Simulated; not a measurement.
# BiNaF6, r2SCAN: a self-consistent calculation at fixed positions

Program: an electronic-structure code (development build), plane waves with its own PAW datasets. The cell is a known structure type with other elements put in, at an estimated volume, with no exact symmetry. It was generated, and needn't be a real material.

## Input

Lengths are in Å, energies in eV and positions fractional. Keys for the starting density, mixing and convergence are left out.

```yaml
crystal:
  lattice:
    - [5.56485411, -0.05861443, 0.03457359]
    - [-2.83318837, 4.77507612, 0.06127247]
    - [0.06579324, -3.08000943, 5.03729915]
  atoms:
    - { symbol: Bi, position: [0.004557, 0.00787, 0.008225] }
    - { symbol: Na, position: [0.485303, 0.006565, 0.498806] }
    - { symbol: F, position: [0.391743, 0.21389, 0.243296] }
    - { symbol: F, position: [0.019812, 0.423259, 0.237637] }
    - { symbol: F, position: [0.812587, 0.835576, 0.240274] }
    - { symbol: F, position: [0.592511, 0.786907, 0.770417] }
    - { symbol: F, position: [0.968532, 0.575142, 0.76815] }
    - { symbol: F, position: [0.188307, 0.153465, 0.760361] }
kpoints:
  mp_grid: { grid: [4, 5, 4], shift: [0.5, 0.0, 0.0] }
magnetization:
  spin_polarized: false
scf:
  occupations: { method: fermi_dirac }
  lower_state_search: "off"
hamiltonian:
  pseudopotentials: { kind: paw }
  xc: r2scan
basis:
  ecutwfc: 500
```

## Result

- Free energy: -18758.9810 eV per cell, -2344.8726 eV per atom (its zero depends on the PAW datasets)
- Energy extrapolated to zero smearing: -18758.9810 eV per cell
- Valence electrons: 66
- k-points at the start of the run: 40
- Spin: not polarised

Electrons near each atom are the smooth valence density's integral over a sphere (radii in Å: Bi 1.40, Na 1.40, F 0.96). The spheres may overlap, only waves up to 11 Å⁻¹ are summed, and the values aren't ionic charges.

| Atom | Electrons |
|---|---|
| Bi 1 | 13.08 |
| Na 2 | 8.13 |
| F 3 | 6.71 |
| F 4 | 6.69 |
| F 5 | 6.71 |
| F 6 | 6.67 |
| F 7 | 6.68 |
| F 8 | 6.71 |

Long-wave Fourier components of the smooth valence density, as the integral over the cell of the density times exp(-iG·r), in electrons:

| h k l | d, Å | Re | Im |
|---|---|---|---|
| 0 0 1 | 5.087 | 6.58 | -0.67 |
| 1 -1 0 | 4.625 | 10.4 | -1.32 |
| 1 0 0 | 4.576 | 10.2 | -1.03 |
| 0 1 -1 | 4.487 | 10.0 | 0.65 |
| 0 1 0 | 4.090 | 15.6 | -0.60 |
| 1 -1 1 | 4.080 | 15.5 | 0.60 |
| 1 0 -1 | 3.986 | 15.3 | 1.63 |
| 1 0 1 | 3.017 | 16.8 | -0.06 |
| 1 -1 -1 | 3.006 | 16.0 | 2.07 |
| 0 1 -2 | 2.926 | 16.8 | 0.15 |
| 2 -1 0 | 2.782 | -0.64 | -0.10 |
| 1 -2 1 | 2.775 | 0.07 | 1.78 |
| 1 1 -1 | 2.724 | -0.57 | -0.73 |
| 0 1 1 | 2.607 | -5.98 | 0.32 |

This state isn't known to be the ground state.
